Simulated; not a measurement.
# ErRh3B, r2SCAN: a self-consistent calculation at fixed positions

Program: an electronic-structure code (development build), plane waves with its own PAW datasets. The cell is a known structure type with other elements put in, then strained and with its atoms displaced. It was generated, and needn't be a real material.

## Input

Lengths are in Å, energies in eV and positions fractional. Keys for the starting density, mixing and convergence are left out.

```yaml
crystal:
  lattice:
    - [4.1068, -0.036768, 0.024852]
    - [-0.036768, 4.069349, 0.026308]
    - [0.024852, 0.026308, 4.079791]
  atoms:
    - { symbol: Er, position: [0.995599, 0.013739, 0.98123] }
    - { symbol: Rh, position: [0.011193, 0.532938, 0.492226] }
    - { symbol: Rh, position: [0.463212, 0.998155, 0.516836] }
    - { symbol: Rh, position: [0.497424, 0.503064, 0.978606] }
    - { symbol: B, position: [0.542465, 0.509754, 0.497044] }
kpoints:
  mp_grid: { grid: [5, 5, 5], shift: [0.5, 0.5, 0.0] }
magnetization:
  spin_polarized: false
scf:
  occupations: { method: fermi_dirac }
  lower_state_search: standard
hamiltonian:
  pseudopotentials: { kind: paw }
  xc: r2scan
basis:
  ecutwfc: 500
```

## Result

- Free energy: -31502.0355 eV per cell, -6300.4071 eV per atom (its zero depends on the PAW datasets)
- Energy extrapolated to zero smearing: -31501.8038 eV per cell
- Valence electrons: 76
- k-points at the start of the run: 63
- Spin: not polarised

Electrons near each atom are the smooth valence density's integral over a sphere (radii in Å: Er 1.40, Rh 1.40, B 1.15). The spheres may overlap, only waves up to 11 Å⁻¹ are summed, and the values aren't ionic charges.

| Atom | Electrons |
|---|---|
| Er 1 | 20.19 |
| Rh 2 | 16.70 |
| Rh 3 | 16.69 |
| Rh 4 | 16.67 |
| B 5 | 3.72 |

Long-wave Fourier components of the smooth valence density, as its integral over the cell times exp(-iG·r), in electrons:

| h k l | d, Å | Re | Im |
|---|---|---|---|
| 1 0 0 | 4.106 | 2.44 | -3.15 |
| 0 0 1 | 4.079 | 1.93 | 4.51 |
| 0 1 0 | 4.069 | 2.29 | 1.75 |
| 1 -1 0 | 2.917 | 5.25 | -2.03 |
| 1 0 1 | 2.912 | 4.89 | 1.66 |
| 0 1 1 | 2.900 | 5.01 | -1.48 |
| 1 0 -1 | 2.876 | 4.46 | 4.22 |
| 1 1 0 | 2.864 | 5.58 | -0.97 |
| 0 1 -1 | 2.862 | 4.56 | -5.18 |
| 1 -1 -1 | 2.373 | 36.0 | 2.74 |
| 1 -1 1 | 2.372 | 35.9 | 6.91 |
| 1 1 1 | 2.364 | 36.0 | 1.38 |
| 1 1 -1 | 2.325 | 34.6 | -2.74 |
| 2 0 0 | 2.053 | 30.9 | 2.59 |

This state isn't known to be the ground state.
